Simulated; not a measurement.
# Se2HoRb, r2SCAN: a self-consistent calculation at fixed positions

Program: an electronic-structure code (development build), plane waves with its own PAW datasets. The cell is a known structure type with other elements put in, at an estimated volume. It was generated, and needn't be a real material.

## Input

Lengths are in Å, energies in eV and positions fractional. Keys for the starting density, mixing and convergence are left out.

```yaml
crystal:
  lattice:
    - [4.278924, 0.0, 0.0]
    - [-2.139462, 3.705658, 0.0]
    - [-2.139462, 1.235219, 7.751888]
  atoms:
    - { symbol: Se, position: [0.23421, 0.76579, 0.70263] }
    - { symbol: Se, position: [0.76579, 0.23421, 0.29737] }
    - { symbol: Ho, position: [0.5, 0.5, 0.5] }
    - { symbol: Rb, position: [0.0, 0.0, 0.0] }
kpoints:
  mp_grid: { grid: [5, 5, 3], shift: [0.0, 0.0, 0.0] }
magnetization:
  spin_polarized: false
scf:
  occupations: { method: fermi_dirac }
  lower_state_search: standard
hamiltonian:
  pseudopotentials: { kind: paw }
  xc: r2scan
basis:
  ecutwfc: 500
```

## Result

- Free energy: -25569.6955 eV per cell, -6392.4239 eV per atom (its zero depends on the PAW datasets)
- Energy extrapolated to zero smearing: -25569.5181 eV per cell
- Valence electrons: 62
- k-points at the start of the run: 24
- Spin: not polarised

Electrons near each atom are the smooth valence density's integral over a sphere (radii in Å: Se 1.40, Ho 1.40, Rb 1.40). The spheres may overlap, only waves up to 11 Å⁻¹ are summed, and the values aren't ionic charges.

| Atom | Electrons |
|---|---|
| Se 1 | 15.11 |
| Se 2 | 15.11 |
| Ho 3 | 18.71 |
| Rb 4 | 7.45 |

Long-wave Fourier components of the smooth valence density, as its integral over the cell times exp(-iG·r), in electrons:

| h k l | d, Å | Re | Im |
|---|---|---|---|
| 0 0 1 | 7.752 | -20.3 | 0.00 |
| 0 0 2 | 3.876 | 0.05 | 0.00 |
| 1 0 0 | 3.659 | -7.48 | 0.00 |
| 1 -1 -1 | 3.659 | -7.47 | 0.00 |
| 0 1 0 | 3.659 | -7.48 | 0.00 |
| 0 1 1 | 3.531 | -3.81 | 0.00 |
| 1 0 -1 | 3.531 | -3.81 | 0.00 |
| 1 -1 0 | 3.531 | -3.79 | 0.00 |
| 0 1 -1 | 3.125 | 39.0 | 0.00 |
| 1 0 1 | 3.125 | 39.0 | 0.00 |
| 1 -1 -2 | 3.125 | 39.0 | 0.00 |
| 0 1 2 | 2.898 | 0.98 | 0.00 |
| 1 0 -2 | 2.898 | 0.98 | 0.00 |
| 1 -1 1 | 2.898 | 0.98 | 0.00 |

This state isn't known to be the ground state.
